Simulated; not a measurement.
# Pd4Zr4Si4, PBE: a self-consistent calculation at fixed positions

Program: an electronic-structure code (development build), plane waves with its own PAW datasets. The cell is a known structure type with other elements put in, then strained and with its atoms displaced. It was generated, and needn't be a real material.

## Input

Lengths are in Å, energies in eV and positions fractional. Keys for the starting density, mixing and convergence are left out.

```yaml
crystal:
  lattice:
    - [6.660896, 0.013264, 0.021011]
    - [0.007845, 3.9146, 0.04893]
    - [0.024013, 0.09455, 7.362102]
  atoms:
    - { symbol: Pd, position: [0.157154, 0.225594, 0.03046] }
    - { symbol: Pd, position: [0.35466, 0.746141, 0.583513] }
    - { symbol: Pd, position: [0.645588, 0.273856, 0.451092] }
    - { symbol: Pd, position: [0.836743, 0.736774, 0.942039] }
    - { symbol: Zr, position: [0.029725, 0.245591, 0.667131] }
    - { symbol: Zr, position: [0.463613, 0.748187, 0.159235] }
    - { symbol: Zr, position: [0.522303, 0.249399, 0.806458] }
    - { symbol: Zr, position: [0.996589, 0.766172, 0.320101] }
    - { symbol: Si, position: [0.275153, 0.253534, 0.401228] }
    - { symbol: Si, position: [0.247935, 0.769902, 0.884731] }
    - { symbol: Si, position: [0.78968, 0.234198, 0.11814] }
    - { symbol: Si, position: [0.717554, 0.774133, 0.620217] }
kpoints:
  mp_grid: { grid: [3, 5, 3], shift: [0.5, 0.0, 0.5] }
magnetization:
  spin_polarized: false
scf:
  occupations: { method: fermi_dirac, width: 0.0961 }
  lower_state_search: "off"
hamiltonian:
  pseudopotentials: { kind: paw }
  xc: pbe
basis:
  ecutwfc: 420
```

## Result

- Free energy: -47179.8573 eV per cell, -3931.6548 eV per atom (its zero depends on the PAW datasets)
- Energy extrapolated to zero smearing: -47179.7782 eV per cell
- Valence electrons: 136
- k-points at the start of the run: 23
- Spin: not polarised

Electrons near each atom are the smooth valence density's integral over a sphere (radii in Å: Pd 1.40, Zr 1.40, Si 1.40). The spheres may overlap, only waves up to 11 Å⁻¹ are summed, and the values aren't ionic charges.

| Atom | Electrons |
|---|---|
| Pd 1 | 17.74 |
| Pd 2 | 17.82 |
| Pd 3 | 17.66 |
| Pd 4 | 17.63 |
| Zr 5 | 10.13 |
| Zr 6 | 10.09 |
| Zr 7 | 10.24 |
| Zr 8 | 10.07 |
| Si 9 | 3.83 |
| Si 10 | 4.24 |
| Si 11 | 3.77 |
| Si 12 | 3.95 |

Long-wave Fourier components of the smooth valence density, as the integral over the cell of the density times exp(-iG·r), in electrons:

| h k l | d, Å | Re | Im |
|---|---|---|---|
| 0 0 1 | 7.360 | 1.07 | 6.99 |
| 1 0 0 | 6.661 | -2.62 | -2.33 |
| 1 0 1 | 4.954 | 19.0 | -3.79 |
| 1 0 -1 | 4.923 | 15.9 | 1.47 |
| 0 1 0 | 3.914 | 0.24 | 0.18 |
| 0 0 2 | 3.680 | 24.1 | -2.60 |
| 0 1 1 | 3.492 | 5.87 | 2.06 |
| 0 1 -1 | 3.420 | -0.29 | 3.01 |
| 1 1 0 | 3.380 | 2.58 | -4.25 |
| 1 -1 0 | 3.369 | 3.03 | -2.90 |
| 2 0 0 | 3.330 | 2.56 | -0.92 |
| 1 0 2 | 3.230 | -21.3 | 6.17 |
| 1 0 -2 | 3.212 | 23.9 | -3.22 |
| 1 1 1 | 3.101 | -29.9 | -5.77 |

This state isn't known to be the ground state.
